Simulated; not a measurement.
# O2SeY2, PBE: a self-consistent calculation at fixed positions

Program: an electronic-structure code (development build), plane waves with its own PAW datasets. The cell is a known structure type with other elements put in, then strained and with its atoms displaced. It was generated, and needn't be a real material.

## Input

Lengths are in Å, energies in eV and positions fractional. Keys for the starting density, mixing and convergence are left out.

```yaml
crystal:
  lattice:
    - [3.971664, 0.074585, 0.004352]
    - [-1.921239, 3.456587, 0.07304]
    - [0.007632, 0.152322, 7.017479]
  atoms:
    - { symbol: O, position: [0.377038, 0.690262, 0.608907] }
    - { symbol: O, position: [0.693807, 0.370207, 0.372526] }
    - { symbol: Se, position: [0.960369, 0.957807, 0.00109] }
    - { symbol: "Y", position: [0.332548, 0.725424, 0.268248] }
    - { symbol: "Y", position: [0.635955, 0.275439, 0.693228] }
kpoints:
  mp_grid: { grid: [5, 5, 3], shift: [0.5, 0.0, 0.5] }
magnetization:
  spin_polarized: false
scf:
  occupations: { method: cold, width: 0.0257 }
  lower_state_search: "off"
hamiltonian:
  pseudopotentials: { kind: paw }
  xc: pbe
basis:
  ecutwfc: 420
```

## Result

- Free energy: -14311.0879 eV per cell, -2862.2176 eV per atom (its zero depends on the PAW datasets)
- Energy extrapolated to zero smearing: -14311.0879 eV per cell
- Valence electrons: 50
- k-points at the start of the run: 38
- Spin: not polarised

Electrons near each atom are the smooth valence density's integral over a sphere (radii in Å: O 0.95, Se 1.40, Y 1.40). The spheres may overlap, only waves up to 11 Å⁻¹ are summed, and the values aren't ionic charges.

| Atom | Electrons |
|---|---|
| O 1 | 5.66 |
| O 2 | 5.65 |
| Se 3 | 15.14 |
| Y 4 | 8.78 |
| Y 5 | 8.88 |

Long-wave Fourier components of the smooth valence density, as the integral over the cell of the density times exp(-iG·r), in electrons:

| h k l | d, Å | Re | Im |
|---|---|---|---|
| 0 0 1 | 7.013 | 2.10 | -1.13 |
| 1 0 0 | 3.507 | -0.79 | 3.51 |
| 0 0 2 | 3.506 | 2.32 | -2.69 |
| 0 1 0 | 3.490 | 4.36 | 4.20 |
| 1 -1 0 | 3.397 | -0.83 | -0.92 |
| 0 1 1 | 3.179 | 20.4 | 4.41 |
| 1 0 1 | 3.165 | 13.0 | -0.43 |
| 1 0 -1 | 3.109 | 19.5 | 3.04 |
| 1 -1 -1 | 3.081 | 14.2 | -0.78 |
| 0 1 -1 | 3.072 | 9.60 | 2.01 |
| 1 -1 1 | 3.033 | 17.0 | 1.64 |
| 0 1 2 | 2.529 | 13.1 | 1.27 |
| 1 0 2 | 2.508 | 9.40 | 5.47 |
| 1 -1 -2 | 2.465 | 9.99 | -0.03 |

This state isn't known to be the ground state.
